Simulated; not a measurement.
# Ga2H2Sn2Ba2CdPr, PBE: a self-consistent calculation at fixed positions

Program: an electronic-structure code (development build), plane waves with its own PAW datasets. The cell is a stack of two films. It was generated, and needn't be a real material.

## Input

Lengths are in Å, energies in eV and positions fractional. Keys for the starting density, mixing and convergence are left out.

```yaml
crystal:
  lattice:
    - [4.214358, 0.050489, 0.001011]
    - [0.063962, 5.230768, 0.150137]
    - [0.0028, 0.328189, 11.185772]
  atoms:
    - { symbol: Ga, position: [0.437012, 0.876222, 0.188469] }
    - { symbol: Ga, position: [0.921698, 0.883021, 0.548666] }
    - { symbol: H, position: [0.418326, 0.221272, 0.18339] }
    - { symbol: H, position: [0.942613, 0.192828, 0.563716] }
    - { symbol: Sn, position: [0.922345, 0.713926, 0.295057] }
    - { symbol: Sn, position: [0.412822, 0.736397, 0.671559] }
    - { symbol: Ba, position: [0.922599, 0.26649, 0.066855] }
    - { symbol: Ba, position: [0.435807, 0.268971, 0.422142] }
    - { symbol: Cd, position: [0.059096, 0.869394, 0.883329] }
    - { symbol: Pr, position: [0.522025, 0.403547, 0.871375] }
kpoints:
  mp_grid: { grid: [4, 4, 2], shift: [0.5, 0.0, 0.0] }
magnetization:
  spin_polarized: false
scf:
  occupations: { method: fermi_dirac }
  lower_state_search: "off"
hamiltonian:
  pseudopotentials: { kind: paw }
  xc: pbe
basis:
  ecutwfc: 420
```

## Result

- Free energy: -46733.8786 eV per cell, -4673.3879 eV per atom (its zero depends on the PAW datasets)
- Energy extrapolated to zero smearing: -46733.6164 eV per cell
- Valence electrons: 109
- k-points at the start of the run: 16
- Spin: not polarised

Electrons near each atom are the smooth valence density's integral over a sphere (radii in Å: Ga 1.40, H 0.66, Sn 1.40, Ba 1.40, Cd 1.40, Pr 1.40). The spheres may overlap, only waves up to 11 Å⁻¹ are summed, and the values aren't ionic charges.

| Atom | Electrons |
|---|---|
| Ga 1 | 12.16 |
| Ga 2 | 12.20 |
| H 3 | 0.66 |
| H 4 | 0.67 |
| Sn 5 | 12.43 |
| Sn 6 | 12.47 |
| Ba 7 | 7.59 |
| Ba 8 | 7.41 |
| Cd 9 | 18.80 |
| Pr 10 | 10.60 |

Long-wave Fourier components of the smooth valence density, as its integral over the cell times exp(-iG·r), in electrons:

| h k l | d, Å | Re | Im |
|---|---|---|---|
| 0 0 1 | 11.172 | 5.20 | 4.26 |
| 0 0 2 | 5.586 | -5.16 | 8.45 |
| 0 1 0 | 5.223 | 15.9 | 30.3 |
| 0 1 1 | 4.840 | -5.37 | -6.95 |
| 0 1 -1 | 4.630 | 4.46 | -6.06 |
| 1 0 0 | 4.213 | 6.77 | -3.97 |
| 1 0 -1 | 3.943 | -4.37 | -6.06 |
| 1 0 1 | 3.942 | 8.71 | -3.77 |
| 0 1 2 | 3.930 | 8.63 | -24.2 |
| 0 0 3 | 3.724 | -13.0 | 26.5 |
| 0 1 -2 | 3.709 | 0.13 | -11.4 |
| 1 0 -2 | 3.365 | 13.0 | -7.38 |
| 1 0 2 | 3.363 | 14.7 | 18.9 |
| 1 1 0 | 3.319 | 18.0 | 8.86 |

This state isn't known to be the ground state.
